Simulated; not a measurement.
# Ba3Cd2Sb4, r2SCAN: a self-consistent calculation at fixed positions

Program: an electronic-structure code (development build), plane waves with its own PAW datasets. The cell is a known structure type with other elements put in, at an estimated volume, with no exact symmetry. It was generated, and needn't be a real material.

## Input

Lengths are in Å, energies in eV and positions fractional. Keys for the starting density, mixing and convergence are left out.

```yaml
crystal:
  lattice:
    - [0.07041679, 4.79984247, -0.00823628]
    - [8.68037524, -2.2709126, 0.08206212]
    - [2.77698301, 0.05406134, -6.94057635]
  atoms:
    - { symbol: Ba, position: [0.132891, 0.275892, 0.415493] }
    - { symbol: Ba, position: [0.849852, 0.717913, 0.590357] }
    - { symbol: Ba, position: [0.990891, 0.996614, 0.993408] }
    - { symbol: Cd, position: [0.322254, 0.671788, 0.962206] }
    - { symbol: Cd, position: [0.664002, 0.335718, 0.029935] }
    - { symbol: Sb, position: [0.225053, 0.422172, 0.806005] }
    - { symbol: Sb, position: [0.779838, 0.587937, 0.177982] }
    - { symbol: Sb, position: [0.521349, 0.995696, 0.681559] }
    - { symbol: Sb, position: [0.526233, 0.999984, 0.323223] }
kpoints:
  mp_grid: { grid: [4, 3, 3], shift: [0.5, 0.0, 0.5] }
magnetization:
  spin_polarized: false
scf:
  occupations: { method: fermi_dirac }
  lower_state_search: "off"
hamiltonian:
  pseudopotentials: { kind: paw }
  xc: r2scan
basis:
  ecutwfc: 500
```

## Result

- Free energy: -60434.3291 eV per cell, -6714.9255 eV per atom (its zero depends on the PAW datasets)
- Energy extrapolated to zero smearing: -60434.3151 eV per cell
- Valence electrons: 130
- k-points at the start of the run: 18
- Spin: not polarised

Electrons near each atom are the smooth valence density's integral over a sphere (radii in Å: Ba 1.40, Cd 1.40, Sb 1.40). The spheres may overlap, only waves up to 11 Å⁻¹ are summed, and the values aren't ionic charges.

| Atom | Electrons |
|---|---|
| Ba 1 | 7.36 |
| Ba 2 | 7.38 |
| Ba 3 | 7.41 |
| Cd 4 | 18.83 |
| Cd 5 | 18.80 |
| Sb 6 | 13.26 |
| Sb 7 | 13.26 |
| Sb 8 | 13.32 |
| Sb 9 | 13.28 |

Long-wave Fourier components of the smooth valence density, as the integral over the cell of the density times exp(-iG·r), in electrons:

| h k l | d, Å | Re | Im |
|---|---|---|---|
| 0 1 0 | 8.119 | -9.54 | 1.70 |
| 0 0 1 | 6.965 | 29.3 | 2.16 |
| 0 1 1 | 6.602 | -30.6 | 0.50 |
| 1 0 0 | 4.635 | -21.5 | 3.55 |
| 1 -1 0 | 4.569 | -18.9 | 3.25 |
| 0 1 -1 | 4.535 | -24.5 | 1.90 |
| 0 2 1 | 4.240 | -17.9 | 0.98 |
| 1 0 1 | 4.065 | 17.7 | -1.32 |
| 0 2 0 | 4.059 | 12.2 | 0.49 |
| 1 -1 -1 | 4.006 | 15.9 | -3.15 |
| 0 1 2 | 3.728 | -5.48 | 1.35 |
| 1 0 -1 | 3.680 | -25.1 | -0.40 |
| 1 -1 1 | 3.659 | -24.1 | -4.21 |
| 1 1 0 | 3.638 | -6.81 | 3.79 |

This state isn't known to be the ground state.
